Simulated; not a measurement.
# I2Tm2O4La2Br2, r2SCAN: a self-consistent calculation at fixed positions

Program: an electronic-structure code (development build), plane waves with its own PAW datasets. The cell is a stack of two films. It was generated, and needn't be a real material.

## Input

Lengths are in Å, energies in eV and positions fractional. Keys for the starting density, mixing and convergence are left out.

```yaml
crystal:
  lattice:
    - [3.921373, -0.07982, 0.055206]
    - [0.07982, -3.979017, 0.009367]
    - [0.258383, -0.043842, 18.322136]
  atoms:
    - { symbol: I, position: [0.713961, 0.443566, 0.083937] }
    - { symbol: I, position: [0.191312, 0.948709, 0.403967] }
    - { symbol: Tm, position: [0.715531, 0.431318, 0.309587], spin: 2.0 }
    - { symbol: Tm, position: [0.22262, 0.940616, 0.180133], spin: -2.0 }
    - { symbol: O, position: [0.200849, 0.437804, 0.248002] }
    - { symbol: O, position: [0.723555, 0.950854, 0.243241] }
    - { symbol: La, position: [0.35659, 0.912559, 0.806844] }
    - { symbol: La, position: [0.840821, 0.444183, 0.676423] }
    - { symbol: O, position: [0.854324, 0.925308, 0.742893] }
    - { symbol: O, position: [0.344669, 0.391893, 0.739093] }
    - { symbol: Br, position: [0.327149, 0.901792, 0.577456] }
    - { symbol: Br, position: [0.846491, 0.394955, 0.906441] }
kpoints:
  mp_grid: { grid: [5, 5, 1], shift: [0.5, 0.0, 0.0] }
magnetization:
  spin_polarized: true
scf:
  occupations: { method: gaussian, width: 0.0238 }
hamiltonian:
  pseudopotentials: { kind: paw }
  xc: r2scan
basis:
  ecutwfc: 500
```

## Result

- Free energy: -61315.7619 eV per cell, -5109.6468 eV per atom (its zero depends on the PAW datasets)
- Energy extrapolated to zero smearing: -61315.7619 eV per cell
- Valence electrons: 140
- k-points at the start of the run: 13
- Spin: collinear
- Total spin moment of the cell: about 0.0 μB

Electrons near each atom are the smooth valence density's integral over a sphere (radii in Å: I 1.40, Tm 1.40, O 0.95, La 1.40, Br 1.40). The spheres may overlap, only waves up to 11 Å⁻¹ are summed, and the values aren't ionic charges. The spin moments are the program's own, from other spheres that don't overlap.

| Atom | Electrons | Spin moment, μB |
|---|---|---|
| I 1 | 15.18 | -0.01 |
| I 2 | 15.19 | 0.00 |
| Tm 3 | 20.72 | 1.91 |
| Tm 4 | 20.68 | -1.91 |
| O 5 | 5.72 | 0.00 |
| O 6 | 5.72 | 0.00 |
| La 7 | 8.32 | 0.00 |
| La 8 | 8.34 | 0.00 |
| O 9 | 5.82 | 0.00 |
| O 10 | 5.81 | 0.00 |
| Br 11 | 6.14 | 0.00 |
| Br 12 | 6.13 | 0.00 |

Long-wave Fourier components of the smooth valence density, as its integral over the cell times exp(-iG·r), in electrons:

| h k l | d, Å | Re | Im |
|---|---|---|---|
| 0 0 1 | 18.317 | 0.30 | -33.1 |
| 0 0 2 | 9.158 | -46.6 | -3.62 |
| 0 0 3 | 6.106 | 2.12 | -9.19 |
| 0 0 4 | 4.579 | -3.39 | -0.44 |
| 0 1 0 | 3.977 | 0.88 | -1.77 |
| 1 0 0 | 3.918 | 1.87 | 0.42 |
| 0 1 1 | 3.889 | -9.44 | -4.49 |
| 0 1 -1 | 3.883 | -6.95 | -2.89 |
| 1 0 1 | 3.853 | -2.29 | 7.82 |
| 1 0 -1 | 3.809 | -2.09 | 9.56 |
| 0 0 5 | 3.663 | -2.11 | 6.25 |
| 0 1 2 | 3.653 | 2.58 | -0.35 |
| 0 1 -2 | 3.642 | -4.15 | 2.77 |
| 1 0 2 | 3.639 | -3.00 | 0.84 |

This state isn't known to be the ground state. An open f shell has many self-consistent states, and a run often ends in a higher one.
